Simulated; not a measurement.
# YbHg2, a composed functional: a self-consistent calculation at fixed positions

Program: an electronic-structure code (development build), plane waves with its own PAW datasets. The cell is a known structure type with other elements put in, at an estimated volume. It was generated, and needn't be a real material.

## Input

Lengths are in Å, energies in eV and positions fractional. Keys for the starting density, mixing and convergence are left out.

```yaml
crystal:
  lattice:
    - [4.832786, 0.0, 0.0]
    - [-2.416393, 4.185317, 0.0]
    - [0.0, 0.0, 3.461769]
  atoms:
    - { symbol: Yb, position: [0.0, 0.0, 0.0] }
    - { symbol: Hg, position: [0.3333, 0.6667, 0.5] }
    - { symbol: Hg, position: [0.6666, 0.3333, 0.5] }
kpoints:
  mp_grid: { grid: [3, 3, 3], shift: [0, 0, 0] }
magnetization:
  spin_polarized: false
scf:
  occupations: { method: cold, width: 0.2768 }
hamiltonian:
  pseudopotentials: { kind: paw }
  xc:
    exchange: pbe
    correlation: pbe
    exx: { coeff: 0.443, omega: 0.208 }
basis:
  ecutwfc: 420
```

## Result

The hybrid ran on the mesh above. Its free energy and density were then corrected to a 4×4×5 mesh, by adding the change that a PBE run showed between the two meshes.

- Free energy: -41433.1297 eV per cell, -13811.0432 eV per atom (its zero depends on the PAW datasets)
- Valence electrons: 64
- k-points at the start of the run: 8
- Spin: not polarised

Electrons near each atom are the smooth valence density's integral over a sphere (radii in Å: Yb 1.40, Hg 1.40). The spheres may overlap, only waves up to 11 Å⁻¹ are summed, and the values aren't ionic charges.

| Atom | Electrons |
|---|---|
| Yb 1 | 22.12 |
| Hg 2 | 18.74 |
| Hg 3 | 18.74 |

Long-wave Fourier components of the smooth valence density, as its integral over the cell times exp(-iG·r), in electrons:

| h k l | d, Å | Re | Im |
|---|---|---|---|
| 0 1 0 | 4.185 | 3.86 | 0.00 |
| 1 0 0 | 4.185 | 3.85 | 0.00 |
| 1 -1 0 | 4.185 | 3.85 | 0.00 |
| 0 0 1 | 3.462 | -10.2 | 0.00 |
| 0 1 1 | 2.667 | 26.7 | 0.00 |
| 0 1 -1 | 2.667 | 26.7 | 0.00 |
| 1 0 1 | 2.667 | 26.7 | 0.00 |
| 1 0 -1 | 2.667 | 26.7 | 0.00 |
| 1 -1 1 | 2.667 | 26.7 | 0.00 |
| 1 -1 -1 | 2.667 | 26.7 | 0.00 |
| 1 1 0 | 2.416 | 34.3 | 0.01 |
| 1 -2 0 | 2.416 | 34.3 | 0.01 |
| 2 -1 0 | 2.416 | 34.3 | 0.01 |
| 0 2 0 | 2.093 | 4.39 | 0.00 |

This state isn't known to be the ground state.
